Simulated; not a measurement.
# Sn8Au2, PBE: a self-consistent calculation at fixed positions

Program: an electronic-structure code (development build), plane waves with its own PAW datasets. The cell is strained, with displaced atoms. It was generated, and needn't be a real material.

## Input

Lengths are in Å, energies in eV and positions fractional. Keys for the starting density, mixing and convergence are left out.

```yaml
crystal:
  lattice:
    - [-6.768784, -0.001397, -0.002802]
    - [-0.001398, -6.695358, 0.0614]
    - [0.003217, 3.292526, 5.952354]
  atoms:
    - { symbol: Sn, position: [0.894529, 0.853067, 0.221861] }
    - { symbol: Sn, position: [0.182846, 0.447077, 0.232573] }
    - { symbol: Sn, position: [0.666579, 0.266243, 0.281895] }
    - { symbol: Sn, position: [0.355546, 0.981604, 0.279305] }
    - { symbol: Au, position: [0.016925, 0.056627, 0.993394] }
    - { symbol: Au, position: [0.522742, 0.468656, 0.037548] }
    - { symbol: Sn, position: [0.691609, 0.705955, 0.68996] }
    - { symbol: Sn, position: [0.328925, 0.900278, 0.665433] }
    - { symbol: Sn, position: [0.816264, 0.195548, 0.709467] }
    - { symbol: Sn, position: [0.189627, 0.509937, 0.707251] }
kpoints:
  mp_grid: { grid: [3, 3, 3], shift: [0.5, 0.0, 0.0] }
magnetization:
  spin_polarized: false
scf:
  occupations: { method: fermi_dirac }
  lower_state_search: "off"
hamiltonian:
  pseudopotentials: { kind: paw }
  xc: pbe
basis:
  ecutwfc: 420
```

## Result

- Free energy: -74491.3851 eV per cell, -7449.1385 eV per atom (its zero depends on the PAW datasets)
- Energy extrapolated to zero smearing: -74491.2946 eV per cell
- Valence electrons: 150
- k-points at the start of the run: 14
- Spin: not polarised

Electrons near each atom are the smooth valence density's integral over a sphere (radii in Å: Sn 1.40, Au 1.40). The spheres may overlap, only waves up to 11 Å⁻¹ are summed, and the values aren't ionic charges.

| Atom | Electrons |
|---|---|
| Sn 1 | 12.19 |
| Sn 2 | 12.25 |
| Sn 3 | 12.24 |
| Sn 4 | 12.16 |
| Au 5 | 17.96 |
| Au 6 | 17.79 |
| Sn 7 | 12.14 |
| Sn 8 | 12.22 |
| Sn 9 | 12.13 |
| Sn 10 | 12.10 |

Long-wave Fourier components of the smooth valence density, as its integral over the cell times exp(-iG·r), in electrons:

| h k l | d, Å | Re | Im |
|---|---|---|---|
| 1 0 0 | 6.769 | 0.33 | -1.59 |
| 0 0 1 | 5.982 | 15.2 | -5.80 |
| 0 1 0 | 5.888 | 4.25 | -5.96 |
| 0 1 -1 | 5.797 | 7.96 | -6.58 |
| 1 0 -1 | 4.484 | 9.35 | -1.70 |
| 1 0 1 | 4.481 | 3.60 | 4.77 |
| 1 -1 0 | 4.443 | 10.9 | 5.95 |
| 1 1 0 | 4.443 | 25.5 | 0.10 |
| 1 1 -1 | 4.405 | 7.08 | 2.03 |
| 1 -1 1 | 4.401 | 17.0 | -6.61 |
| 0 1 1 | 3.454 | -11.9 | -11.5 |
| 0 1 -2 | 3.399 | -11.0 | -13.4 |
| 2 0 0 | 3.384 | -9.45 | -1.47 |
| 0 2 -1 | 3.347 | -0.22 | 6.65 |

This state isn't known to be the ground state.
